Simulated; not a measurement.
# TaCuN2, a composed functional: a self-consistent calculation at fixed positions

Program: an electronic-structure code (development build), plane waves with its own PAW datasets. The cell matches entry 4030363 of the Crystallography Open Database, at 1.023 times its volume per atom.

## Input

Lengths are in Å, energies in eV and positions fractional. Keys for the starting density, mixing and convergence are left out.

```yaml
crystal:
  lattice:
    - [3.160154, 0.0, 0.0]
    - [-1.580077, 2.736778, 0.0]
    - [0.0, -1.824515, 5.85744]
  atoms:
    - { symbol: Ta, position: [0.5, 0.0, 0.5], spin: 0.0 }
    - { symbol: Cu, position: [0.0, 0.0, 0.0], spin: 1.0 }
    - { symbol: "N", position: [0.119, 0.238, 0.357], spin: 0.0 }
    - { symbol: "N", position: [0.881, 0.762, 0.643], spin: 0.0 }
kpoints:
  mp_grid: { grid: [4, 4, 2], shift: [0, 0, 0] }
magnetization:
  spin_polarized: true
scf:
  occupations: { method: fermi_dirac }
hamiltonian:
  pseudopotentials: { kind: paw }
  xc: { exchange: pbe, correlation: pbe, exx: { coeff: 0.273 } }
basis:
  ecutwfc: 420
```

## Result

The hybrid ran on the mesh above. Its free energy and density were then corrected to a 7×7×3 mesh, by adding the change that a PBE run showed between the two meshes.

- Free energy: -17323.4406 eV per cell, -4330.8602 eV per atom (its zero depends on the PAW datasets)
- Valence electrons: 42
- k-points at the start of the run: 14
- Spin: collinear, with every site's spin moment under 0.01 μB

Electrons near each atom are the smooth valence density's integral over a sphere (radii in Å: Ta 1.40, Cu 1.40, N 1.02). The spheres may overlap, only waves up to 11 Å⁻¹ are summed, and the values aren't ionic charges.

| Atom | Electrons |
|---|---|
| Ta 1 | 12.03 |
| Cu 2 | 18.35 |
| N 3 | 5.23 |
| N 4 | 5.23 |

Long-wave Fourier components of the smooth valence density, as its integral over the cell times exp(-iG·r), in electrons:

| h k l | d, Å | Re | Im |
|---|---|---|---|
| 0 0 1 | 5.857 | 1.33 | 0.00 |
| 0 0 2 | 2.929 | 19.2 | 0.00 |
| 0 1 -1 | 2.704 | 13.0 | 0.00 |
| 1 0 0 | 2.704 | 13.0 | 0.00 |
| 1 -1 0 | 2.704 | 13.0 | 0.00 |
| 0 1 0 | 2.613 | 19.5 | 0.00 |
| 1 0 -1 | 2.613 | 19.5 | 0.00 |
| 1 -1 1 | 2.613 | 19.5 | 0.00 |
| 0 1 -2 | 2.323 | 12.0 | 0.00 |
| 1 0 1 | 2.323 | 12.0 | 0.00 |
| 1 -1 -1 | 2.323 | 12.0 | 0.00 |
| 0 1 1 | 2.159 | 4.12 | 0.00 |
| 1 0 -2 | 2.159 | 4.12 | 0.00 |
| 1 -1 2 | 2.159 | 4.12 | 0.00 |

This state isn't known to be the ground state.
